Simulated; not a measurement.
# TaBa2Cu2S5, PBE: a self-consistent calculation at fixed positions

Program: an electronic-structure code (development build), plane waves with its own PAW datasets. The cell is a known structure type with other elements put in, at an estimated volume. It was generated, and needn't be a real material.

## Input

Lengths are in Å, energies in eV and positions fractional. Keys for the starting density, mixing and convergence are left out.

```yaml
crystal:
  lattice:
    - [0.0, 4.024051, 0.0]
    - [6.629482, -2.012025, 0.0]
    - [-2.635768, 2.012025, -8.228015]
  atoms:
    - { symbol: Ta, position: [0.0, 0.0, 0.0] }
    - { symbol: Ba, position: [0.17549, 0.65858, 0.3076] }
    - { symbol: Ba, position: [0.82451, 0.34142, 0.6924] }
    - { symbol: Cu, position: [0.55513, 0.81054, 0.70028] }
    - { symbol: Cu, position: [0.44487, 0.18946, 0.29972] }
    - { symbol: S, position: [0.14893, 0.9839, 0.68604] }
    - { symbol: S, position: [0.85107, 0.0161, 0.31396] }
    - { symbol: S, position: [0.38445, 0.70392, 0.93502] }
    - { symbol: S, position: [0.61555, 0.29608, 0.06498] }
    - { symbol: S, position: [0.5, 0.5, 0.5] }
kpoints:
  mp_grid: { grid: [5, 3, 3], shift: [0.5, 0.0, 0.0] }
magnetization:
  spin_polarized: false
scf:
  occupations: { method: gaussian, width: 0.2678 }
  lower_state_search: "off"
hamiltonian:
  pseudopotentials: { kind: paw }
  xc: pbe
basis:
  ecutwfc: 420
```

## Result

- Free energy: -39603.2090 eV per cell, -3960.3209 eV per atom (its zero depends on the PAW datasets)
- Energy extrapolated to zero smearing: -39603.1663 eV per cell
- Valence electrons: 101
- k-points at the start of the run: 23
- Spin: not polarised

Electrons near each atom are the smooth valence density's integral over a sphere (radii in Å: Ta 1.40, Ba 1.40, Cu 1.40, S 1.32). The spheres may overlap, only waves up to 11 Å⁻¹ are summed, and the values aren't ionic charges.

| Atom | Electrons |
|---|---|
| Ta 1 | 10.74 |
| Ba 2 | 7.40 |
| Ba 3 | 7.40 |
| Cu 4 | 18.77 |
| Cu 5 | 18.77 |
| S 6 | 5.41 |
| S 7 | 5.41 |
| S 8 | 5.32 |
| S 9 | 5.32 |
| S 10 | 5.56 |

Long-wave Fourier components of the smooth valence density, as its integral over the cell times exp(-iG·r), in electrons:

| h k l | d, Å | Re | Im |
|---|---|---|---|
| 0 0 1 | 8.228 | -5.32 | 0.00 |
| 0 1 0 | 6.314 | 17.8 | 0.00 |
| 0 1 -1 | 5.964 | 32.2 | 0.00 |
| 0 1 1 | 4.402 | -17.8 | 0.00 |
| 0 0 2 | 4.114 | -21.9 | 0.00 |
| 0 1 -2 | 4.059 | -14.7 | 0.00 |
| 1 0 0 | 3.813 | -22.2 | 0.00 |
| 1 -1 1 | 3.813 | -22.2 | 0.00 |
| 1 0 1 | 3.660 | 1.70 | 0.00 |
| 1 -1 0 | 3.660 | 1.70 | 0.00 |
| 0 2 -1 | 3.304 | 31.2 | 0.00 |
| 1 0 -1 | 3.289 | 22.4 | 0.00 |
| 1 -1 2 | 3.289 | 22.4 | 0.00 |
| 0 2 0 | 3.157 | -14.1 | 0.00 |

This state isn't known to be the ground state.
